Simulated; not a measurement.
# I6PdRb2, PBE: a self-consistent calculation at fixed positions

Program: an electronic-structure code (development build), plane waves with its own PAW datasets. The cell is strained, with displaced atoms. It was generated, and needn't be a real material.

## Input

Lengths are in Å, energies in eV and positions fractional. Keys for the starting density, mixing and convergence are left out.

```yaml
crystal:
  lattice:
    - [-0.078377, 5.68023, 5.858816]
    - [5.563286, 0.061594, 5.718845]
    - [5.639308, 5.616281, -0.014427]
  atoms:
    - { symbol: I, position: [0.783422, 0.212722, 0.236916] }
    - { symbol: I, position: [0.204469, 0.781939, 0.247498] }
    - { symbol: I, position: [0.225835, 0.755589, 0.763476] }
    - { symbol: I, position: [0.785136, 0.221956, 0.753016] }
    - { symbol: I, position: [0.265861, 0.204168, 0.743142] }
    - { symbol: I, position: [0.794037, 0.759641, 0.229219] }
    - { symbol: Pd, position: [0.987976, 0.972298, 0.003623] }
    - { symbol: Rb, position: [0.240954, 0.240442, 0.260073] }
    - { symbol: Rb, position: [0.729126, 0.752442, 0.748422] }
kpoints:
  mp_grid: { grid: [3, 3, 3], shift: [0.0, 0.5, 0.0] }
magnetization:
  spin_polarized: false
scf:
  occupations: { method: fermi_dirac }
  lower_state_search: "off"
hamiltonian:
  pseudopotentials: { kind: paw }
  xc: pbe
basis:
  ecutwfc: 420
```

## Result

- Free energy: -58590.6864 eV per cell, -6510.0763 eV per atom (its zero depends on the PAW datasets)
- Energy extrapolated to zero smearing: -58590.6566 eV per cell
- Valence electrons: 138
- k-points at the start of the run: 14
- Spin: not polarised

Electrons near each atom are the smooth valence density's integral over a sphere (radii in Å: I 1.40, Pd 1.40, Rb 1.40). The spheres may overlap, only waves up to 11 Å⁻¹ are summed, and the values aren't ionic charges.

| Atom | Electrons |
|---|---|
| I 1 | 15.09 |
| I 2 | 15.11 |
| I 3 | 15.11 |
| I 4 | 15.12 |
| I 5 | 15.06 |
| I 6 | 15.22 |
| Pd 7 | 17.58 |
| Rb 8 | 7.43 |
| Rb 9 | 7.44 |

Long-wave Fourier components of the smooth valence density, as its integral over the cell times exp(-iG·r), in electrons:

| h k l | d, Å | Re | Im |
|---|---|---|---|
| 1 0 0 | 6.669 | 31.3 | 0.70 |
| 0 0 1 | 6.571 | 20.0 | -0.17 |
| 1 1 1 | 6.550 | 26.4 | 3.82 |
| 0 1 0 | 6.457 | 31.2 | 3.66 |
| 1 1 0 | 5.793 | 31.3 | 7.03 |
| 0 1 1 | 5.639 | 30.0 | 4.97 |
| 1 0 1 | 5.616 | 31.4 | -4.73 |
| 1 0 -1 | 4.096 | 1.06 | 11.1 |
| 2 1 1 | 4.078 | 1.72 | 10.2 |
| 0 1 -1 | 3.989 | 0.47 | 5.33 |
| 1 2 1 | 3.987 | 1.34 | -0.20 |
| 1 1 2 | 3.979 | -0.62 | 3.82 |
| 1 -1 0 | 3.979 | 2.37 | -5.84 |
| 2 1 0 | 3.523 | 17.2 | 6.86 |

This state isn't known to be the ground state.
